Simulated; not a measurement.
# Pd2SnMn, PBE: a self-consistent calculation at fixed positions

Program: an electronic-structure code (development build), plane waves with its own PAW datasets. The cell is strained, with displaced atoms. It was generated, and needn't be a real material.

## Input

Lengths are in Å, energies in eV and positions fractional. Keys for the starting density, mixing and convergence are left out.

```yaml
crystal:
  lattice:
    - [0.050572, 3.122085, 3.243845]
    - [3.243225, 0.050577, 3.243841]
    - [3.246201, 3.125056, 0.0476]
  atoms:
    - { symbol: Pd, position: [0.502018, 0.49457, 0.496844] }
    - { symbol: Sn, position: [0.762768, 0.786616, 0.724898] }
    - { symbol: Mn, position: [0.167949, 0.209126, 0.277659] }
    - { symbol: Pd, position: [0.021933, 0.03319, 0.042776] }
kpoints:
  mp_grid: { grid: [5, 5, 5], shift: [0.0, 0.0, 0.0] }
magnetization:
  spin_polarized: false
scf:
  occupations: { method: fermi_dirac }
  lower_state_search: "off"
hamiltonian:
  pseudopotentials: { kind: paw }
  xc: pbe
basis:
  ecutwfc: 420
```

## Result

- Free energy: -23866.8635 eV per cell, -5966.7159 eV per atom (its zero depends on the PAW datasets)
- Energy extrapolated to zero smearing: -23866.7405 eV per cell
- Valence electrons: 65
- k-points at the start of the run: 63
- Spin: not polarised

Electrons near each atom are the smooth valence density's integral over a sphere (radii in Å: Pd 1.40, Sn 1.40, Mn 1.40). The spheres may overlap, only waves up to 11 Å⁻¹ are summed, and the values aren't ionic charges.

| Atom | Electrons |
|---|---|
| Pd 1 | 17.50 |
| Sn 2 | 12.50 |
| Mn 3 | 14.91 |
| Pd 4 | 17.69 |

Long-wave Fourier components of the smooth valence density, as its integral over the cell times exp(-iG·r), in electrons:

| h k l | d, Å | Re | Im |
|---|---|---|---|
| 1 1 1 | 3.727 | -10.6 | -8.15 |
| 0 0 1 | 3.654 | -4.01 | -5.86 |
| 1 0 0 | 3.649 | 6.31 | -2.29 |
| 0 1 0 | 3.647 | 4.79 | -5.19 |
| 1 1 0 | 3.220 | 7.91 | -8.90 |
| 0 1 1 | 3.219 | 3.73 | -5.28 |
| 1 0 1 | 3.098 | 4.57 | -8.91 |
| 1 2 1 | 2.293 | 26.2 | -1.72 |
| 1 0 -1 | 2.260 | 29.7 | 4.78 |
| 1 1 2 | 2.251 | 27.9 | -2.71 |
| 2 1 1 | 2.249 | 24.5 | 0.42 |
| 0 1 -1 | 2.216 | 29.9 | 1.86 |
| 1 -1 0 | 2.213 | 30.8 | 3.19 |
| 1 2 2 | 1.954 | 1.99 | -7.82 |

This state isn't known to be the ground state.
